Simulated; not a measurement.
# Pb2Ti2O6, r2SCAN: a self-consistent calculation at fixed positions

Program: an electronic-structure code (development build), plane waves with its own PAW datasets. The cell matches entry 2107531 of the Crystallography Open Database, at 0.964 times its volume per atom.

## Input

Lengths are in Å, energies in eV and positions fractional. Keys for the starting density, mixing and convergence are left out.

```yaml
crystal:
  lattice:
    - [3.91625568, 3.91625568, 0.0]
    - [3.91625568, -3.91625568, 0.0]
    - [0.0, 0.0, 3.91625568]
  atoms:
    - { symbol: Pb, position: [0.0, 0.0, 0.0] }
    - { symbol: Pb, position: [0.5, 0.5, 0.0] }
    - { symbol: Ti, position: [0.0, 0.5, 0.5] }
    - { symbol: Ti, position: [0.5, 0.0, 0.5] }
    - { symbol: O, position: [0.25, 0.75, 0.5] }
    - { symbol: O, position: [0.75, 0.25, 0.5] }
    - { symbol: O, position: [0.25, 0.25, 0.5] }
    - { symbol: O, position: [0.75, 0.75, 0.5] }
    - { symbol: O, position: [0.0, 0.5, 0.0] }
    - { symbol: O, position: [0.5, 0.0, 0.0] }
kpoints:
  mp_grid: { grid: [3, 3, 5], shift: [0.0, 0.0, 0.0] }
magnetization:
  spin_polarized: false
scf:
  occupations: { method: tetrahedron }
hamiltonian:
  pseudopotentials: { kind: paw }
  xc: r2scan
basis:
  ecutwfc: 500
```

## Result

- Free energy: -32271.5095 eV per cell, -3227.1509 eV per atom (its zero depends on the PAW datasets)
- Valence electrons: 88
- k-points at the start of the run: 9
- Spin: not polarised

Electrons near each atom are the smooth valence density's integral over a sphere (radii in Å: Pb 1.40, Ti 1.40, O 0.95). The spheres may overlap, only waves up to 11 Å⁻¹ are summed, and the values aren't ionic charges.

| Atom | Electrons |
|---|---|
| Pb 1 | 11.79 |
| Pb 2 | 11.79 |
| Ti 3 | 11.95 |
| Ti 4 | 11.95 |
| O 5 | 5.75 |
| O 6 | 5.75 |
| O 7 | 5.75 |
| O 8 | 5.75 |
| O 9 | 5.75 |
| O 10 | 5.75 |

Long-wave Fourier components of the smooth valence density, as its integral over the cell times exp(-iG·r), in electrons:

| h k l | d, Å | Re | Im |
|---|---|---|---|
| 0 0 1 | 3.916 | -8.70 | 0.00 |
| 1 1 0 | 3.916 | -8.70 | 0.00 |
| 1 -1 0 | 3.916 | -8.70 | 0.00 |
| 0 2 0 | 2.769 | 18.5 | 0.00 |
| 1 1 1 | 2.769 | 18.5 | 0.00 |
| 1 1 -1 | 2.769 | 18.5 | 0.00 |
| 1 -1 1 | 2.769 | 18.5 | 0.00 |
| 1 -1 -1 | 2.769 | 18.5 | 0.00 |
| 2 0 0 | 2.769 | 18.5 | 0.00 |
| 0 2 1 | 2.261 | 20.9 | 0.00 |
| 0 2 -1 | 2.261 | 20.9 | 0.00 |
| 2 0 1 | 2.261 | 20.9 | 0.00 |
| 2 0 -1 | 2.261 | 20.9 | 0.00 |
| 0 0 2 | 1.958 | 35.3 | 0.00 |

This state isn't known to be the ground state.
